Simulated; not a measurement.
# Zn2Cr4S8, PBE: a self-consistent calculation at fixed positions

Program: an electronic-structure code (development build), plane waves with its own PAW datasets. The cell is strained, with displaced atoms. It was generated, and needn't be a real material.

## Input

Lengths are in Å, energies in eV and positions fractional. Keys for the starting density, mixing and convergence are left out.

```yaml
crystal:
  lattice:
    - [0.14629, 4.971842, 4.753213]
    - [4.90548, 0.064892, 4.834611]
    - [4.884165, 5.031925, 0.086206]
  atoms:
    - { symbol: Zn, position: [0.092809, 0.118652, 0.142455] }
    - { symbol: Zn, position: [0.867609, 0.878549, 0.871792] }
    - { symbol: Cr, position: [0.503869, 0.50099, 0.502628] }
    - { symbol: Cr, position: [0.001497, 0.492697, 0.4991] }
    - { symbol: Cr, position: [0.503897, 0.505877, 0.004652] }
    - { symbol: Cr, position: [0.504849, 0.998778, 0.510203] }
    - { symbol: S, position: [0.26838, 0.233625, 0.270158] }
    - { symbol: S, position: [0.259608, 0.747226, 0.74803] }
    - { symbol: S, position: [0.265907, 0.24025, 0.732123] }
    - { symbol: S, position: [0.706725, 0.285892, 0.757084] }
    - { symbol: S, position: [0.700083, 0.2799, 0.270136] }
    - { symbol: S, position: [0.723377, 0.744916, 0.759279] }
    - { symbol: S, position: [0.274239, 0.730516, 0.246886] }
    - { symbol: S, position: [0.735153, 0.746825, 0.287286] }
kpoints:
  mp_grid: { grid: [4, 3, 3], shift: [0.5, 0.0, 0.5] }
magnetization:
  spin_polarized: false
scf:
  occupations: { method: fermi_dirac }
  lower_state_search: "off"
hamiltonian:
  pseudopotentials: { kind: paw }
  xc: pbe
basis:
  ecutwfc: 420
```

## Result

- Free energy: -27371.1917 eV per cell, -1955.0851 eV per atom (its zero depends on the PAW datasets)
- Energy extrapolated to zero smearing: -27370.8431 eV per cell
- Valence electrons: 128
- k-points at the start of the run: 18
- Spin: not polarised

Electrons near each atom are the smooth valence density's integral over a sphere (radii in Å: Zn 1.40, Cr 1.40, S 1.32). The spheres may overlap, only waves up to 11 Å⁻¹ are summed, and the values aren't ionic charges.

| Atom | Electrons |
|---|---|
| Zn 1 | 11.73 |
| Zn 2 | 11.77 |
| Cr 3 | 13.84 |
| Cr 4 | 13.44 |
| Cr 5 | 13.89 |
| Cr 6 | 13.86 |
| S 7 | 5.45 |
| S 8 | 5.54 |
| S 9 | 5.53 |
| S 10 | 5.56 |
| S 11 | 5.71 |
| S 12 | 5.60 |
| S 13 | 5.56 |
| S 14 | 5.55 |

Long-wave Fourier components of the smooth valence density, as its integral over the cell times exp(-iG·r), in electrons:

| h k l | d, Å | Re | Im |
|---|---|---|---|
| 1 1 1 | 5.709 | 12.5 | -2.34 |
| 0 1 0 | 5.611 | -11.1 | 0.40 |
| 0 0 1 | 5.571 | -12.8 | 0.11 |
| 1 0 0 | 5.482 | -14.4 | 2.43 |
| 1 0 1 | 4.968 | 0.44 | -0.68 |
| 0 1 1 | 4.818 | -0.82 | 2.53 |
| 1 1 0 | 4.749 | 2.26 | -1.63 |
| 1 1 2 | 3.504 | -18.3 | -2.18 |
| 1 2 1 | 3.443 | -17.7 | -2.08 |
| 2 1 1 | 3.433 | -17.5 | -1.10 |
| 0 1 -1 | 3.432 | 17.8 | 1.27 |
| 1 -1 0 | 3.416 | 18.5 | 0.45 |
| 1 0 -1 | 3.325 | 17.4 | 3.02 |
| 2 1 2 | 3.007 | -30.2 | -1.85 |

This state isn't known to be the ground state.
